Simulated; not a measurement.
# Se2Ge2O8, PBE: a self-consistent calculation at fixed positions

Program: an electronic-structure code (development build), plane waves with its own PAW datasets. The cell is a known structure type with other elements put in, then strained and with its atoms displaced. It was generated, and needn't be a real material.

## Input

Lengths are in Å, energies in eV and positions fractional. Keys for the starting density, mixing and convergence are left out.

```yaml
crystal:
  lattice:
    - [4.40503, -0.057754, 0.067872]
    - [-0.083427, 6.906295, 0.00471]
    - [-0.226957, 0.007562, 5.370926]
  atoms:
    - { symbol: Se, position: [0.712757, 0.247517, 0.093964] }
    - { symbol: Se, position: [0.267912, 0.750071, 0.869958] }
    - { symbol: Ge, position: [0.196165, 0.240501, 0.701382] }
    - { symbol: Ge, position: [0.779118, 0.761202, 0.322275] }
    - { symbol: O, position: [0.80463, 0.260953, 0.821418] }
    - { symbol: O, position: [0.175433, 0.745238, 0.180543] }
    - { symbol: O, position: [0.361231, 0.253317, 0.027964] }
    - { symbol: O, position: [0.647001, 0.730001, 0.949266] }
    - { symbol: O, position: [0.825946, 0.049006, 0.293616] }
    - { symbol: O, position: [0.198412, 0.547408, 0.685193] }
    - { symbol: O, position: [0.189543, 0.934227, 0.718917] }
    - { symbol: O, position: [0.830675, 0.419281, 0.299667] }
kpoints:
  mp_grid: { grid: [4, 3, 4], shift: [0.0, 0.0, 0.5] }
magnetization:
  spin_polarized: false
scf:
  occupations: { method: fermi_dirac }
  lower_state_search: "off"
hamiltonian:
  pseudopotentials: { kind: paw }
  xc: pbe
basis:
  ecutwfc: 420
```

## Result

- Free energy: -24054.1504 eV per cell, -2004.5125 eV per atom (its zero depends on the PAW datasets)
- Energy extrapolated to zero smearing: -24054.1504 eV per cell
- Valence electrons: 108
- k-points at the start of the run: 24
- Spin: not polarised

Electrons near each atom are the smooth valence density's integral over a sphere (radii in Å: Se 1.40, Ge 1.40, O 0.95). The spheres may overlap, only waves up to 11 Å⁻¹ are summed, and the values aren't ionic charges.

| Atom | Electrons |
|---|---|
| Se 1 | 18.42 |
| Se 2 | 17.83 |
| Ge 3 | 13.31 |
| Ge 4 | 12.97 |
| O 5 | 6.04 |
| O 6 | 5.75 |
| O 7 | 5.98 |
| O 8 | 5.74 |
| O 9 | 5.65 |
| O 10 | 5.68 |
| O 11 | 5.93 |
| O 12 | 5.69 |

Long-wave Fourier components of the smooth valence density, as its integral over the cell times exp(-iG·r), in electrons:

| h k l | d, Å | Re | Im |
|---|---|---|---|
| 0 1 0 | 6.905 | 0.61 | -0.52 |
| 0 0 1 | 5.374 | 20.3 | 3.53 |
| 1 0 0 | 4.403 | 7.51 | 0.02 |
| 0 1 1 | 4.245 | 3.65 | -4.24 |
| 0 1 -1 | 4.237 | -4.10 | -2.43 |
| 1 -1 0 | 3.755 | -10.0 | 0.43 |
| 1 1 0 | 3.671 | 11.5 | 0.31 |
| 0 2 0 | 3.452 | -48.3 | 1.32 |
| 1 0 -1 | 3.451 | -50.7 | 0.36 |
| 1 0 1 | 3.362 | 27.8 | 0.32 |
| 1 -1 -1 | 3.113 | -11.0 | -2.52 |
| 1 1 -1 | 3.062 | 7.60 | -0.64 |
| 1 -1 1 | 3.044 | -23.8 | -4.30 |
| 1 1 1 | 3.002 | 28.8 | 2.40 |

This state isn't known to be the ground state.
